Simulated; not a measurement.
# F6La2Br2Pd2, r2SCAN: a self-consistent calculation at fixed positions

Program: an electronic-structure code (development build), plane waves with its own PAW datasets. The cell is a stack of two films. It was generated, and needn't be a real material.

## Input

Lengths are in Å, energies in eV and positions fractional. Keys for the starting density, mixing and convergence are left out.

```yaml
crystal:
  lattice:
    - [3.855584, -0.015853, 0.04008]
    - [0.842154, -3.391944, 0.020788]
    - [0.147165, -0.050237, 14.130828]
  atoms:
    - { symbol: F, position: [0.089483, 0.807406, 0.209196] }
    - { symbol: F, position: [0.570078, 0.574186, 0.450245] }
    - { symbol: F, position: [0.829962, 0.443387, 0.089043] }
    - { symbol: F, position: [0.334997, 0.186671, 0.329515] }
    - { symbol: La, position: [0.448233, 0.11865, 0.148529] }
    - { symbol: La, position: [0.949567, 0.876612, 0.389543] }
    - { symbol: F, position: [0.21222, 0.754197, 0.029944] }
    - { symbol: F, position: [0.70012, 0.501603, 0.2723] }
    - { symbol: Br, position: [0.494493, 0.774532, 0.69492] }
    - { symbol: Br, position: [0.501273, 0.768079, 0.932236] }
    - { symbol: Pd, position: [0.980245, 0.263077, 0.575553] }
    - { symbol: Pd, position: [0.992839, 0.259747, 0.814408] }
kpoints:
  mp_grid: { grid: [5, 5, 2], shift: [0.0, 0.5, 0.0] }
magnetization:
  spin_polarized: false
scf:
  occupations: { method: fermi_dirac }
  lower_state_search: "off"
hamiltonian:
  pseudopotentials: { kind: paw }
  xc: r2scan
basis:
  ecutwfc: 500
```

## Result

- Free energy: -36954.5811 eV per cell, -3079.5484 eV per atom (its zero depends on the PAW datasets)
- Energy extrapolated to zero smearing: -36954.5428 eV per cell
- Valence electrons: 114
- k-points at the start of the run: 26
- Spin: not polarised

Electrons near each atom are the smooth valence density's integral over a sphere (radii in Å: F 0.96, La 1.40, Br 1.40, Pd 1.40). The spheres may overlap, only waves up to 11 Å⁻¹ are summed, and the values aren't ionic charges.

| Atom | Electrons |
|---|---|
| F 1 | 6.84 |
| F 2 | 6.79 |
| F 3 | 6.80 |
| F 4 | 6.83 |
| La 5 | 8.28 |
| La 6 | 8.30 |
| F 7 | 6.84 |
| F 8 | 6.79 |
| Br 9 | 6.05 |
| Br 10 | 6.51 |
| Pd 11 | 17.07 |
| Pd 12 | 16.97 |

Long-wave Fourier components of the smooth valence density, as its integral over the cell times exp(-iG·r), in electrons:

| h k l | d, Å | Re | Im |
|---|---|---|---|
| 0 0 1 | 14.128 | -3.15 | -8.32 |
| 0 0 2 | 7.064 | -4.82 | -0.96 |
| 0 0 3 | 4.709 | -8.29 | -0.46 |
| 1 0 0 | 3.738 | 18.2 | 1.65 |
| 1 0 1 | 3.630 | -4.46 | 7.32 |
| 1 0 -1 | 3.597 | -2.51 | -19.3 |
| 0 0 4 | 3.532 | -5.56 | -20.1 |
| 0 1 0 | 3.388 | -5.93 | -12.1 |
| 1 0 2 | 3.329 | -1.35 | -3.64 |
| 0 1 1 | 3.300 | 14.6 | 9.71 |
| 0 1 -1 | 3.290 | -12.8 | 8.05 |
| 1 0 -2 | 3.279 | -1.62 | 4.80 |
| 0 1 2 | 3.063 | -5.38 | 7.92 |
| 0 1 -2 | 3.047 | -2.98 | 5.38 |

This state isn't known to be the ground state.
